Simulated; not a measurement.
# B4Ir4Ca2, PBE: a self-consistent calculation at fixed positions

Program: an electronic-structure code (development build), plane waves with its own PAW datasets. The cell is a known structure type with other elements put in, then strained and with its atoms displaced. It was generated, and needn't be a real material.

## Input

Lengths are in Å, energies in eV and positions fractional. Keys for the starting density, mixing and convergence are left out.

```yaml
crystal:
  lattice:
    - [-0.071024, 4.8146, 3.046338]
    - [0.032746, -4.77555, 2.984829]
    - [5.44347, -0.079649, -3.050517]
  atoms:
    - { symbol: B, position: [0.341471, 0.677722, 0.03704] }
    - { symbol: B, position: [0.671046, 0.323867, 0.998089] }
    - { symbol: B, position: [0.450375, 0.562957, 0.514459] }
    - { symbol: B, position: [0.087115, 0.921253, 0.504665] }
    - { symbol: Ir, position: [0.362659, 0.344023, 0.741517] }
    - { symbol: Ir, position: [0.611572, 0.582097, 0.223655] }
    - { symbol: Ir, position: [0.367341, 0.860467, 0.784971] }
    - { symbol: Ir, position: [0.110158, 0.659791, 0.251754] }
    - { symbol: Ca, position: [0.000767, 0.000569, 0.008598] }
    - { symbol: Ca, position: [0.759908, 0.258051, 0.510397] }
kpoints:
  mp_grid: { grid: [4, 4, 4], shift: [0.5, 0.5, 0.5] }
magnetization:
  spin_polarized: false
scf:
  occupations: { method: fermi_dirac }
  lower_state_search: "off"
hamiltonian:
  pseudopotentials: { kind: paw }
  xc: pbe
basis:
  ecutwfc: 420
```

## Result

- Free energy: -52003.1664 eV per cell, -5200.3166 eV per atom (its zero depends on the PAW datasets)
- Energy extrapolated to zero smearing: -52003.1238 eV per cell
- Valence electrons: 100
- k-points at the start of the run: 32
- Spin: not polarised

Electrons near each atom are the smooth valence density's integral over a sphere (radii in Å: B 1.15, Ir 1.40, Ca 1.40). The spheres may overlap, only waves up to 11 Å⁻¹ are summed, and the values aren't ionic charges.

| Atom | Electrons |
|---|---|
| B 1 | 3.17 |
| B 2 | 3.31 |
| B 3 | 2.68 |
| B 4 | 3.27 |
| Ir 5 | 16.39 |
| Ir 6 | 16.45 |
| Ir 7 | 16.18 |
| Ir 8 | 16.35 |
| Ca 9 | 8.45 |
| Ca 10 | 8.41 |

Long-wave Fourier components of the smooth valence density, as the integral over the cell of the density times exp(-iG·r), in electrons:

| h k l | d, Å | Re | Im |
|---|---|---|---|
| 0 0 1 | 5.423 | 4.54 | -0.34 |
| 1 -1 0 | 4.794 | 0.70 | -8.10 |
| 1 0 -1 | 4.681 | -17.4 | 12.4 |
| 1 0 0 | 4.601 | -12.1 | -14.3 |
| 0 1 0 | 4.599 | -12.6 | 11.5 |
| 0 1 -1 | 4.596 | -13.3 | -9.88 |
| 1 -1 -1 | 3.631 | 12.1 | 0.66 |
| 1 -1 1 | 3.554 | 2.91 | -0.27 |
| 1 1 -1 | 3.015 | 0.32 | 2.41 |
| 1 0 -2 | 2.988 | 11.9 | 18.6 |
| 0 1 1 | 2.946 | 19.3 | 21.2 |
| 0 1 -2 | 2.943 | 19.8 | -21.7 |
| 1 0 1 | 2.925 | 15.3 | -17.4 |
| 2 -1 -1 | 2.764 | -1.19 | -3.23 |

This state isn't known to be the ground state.
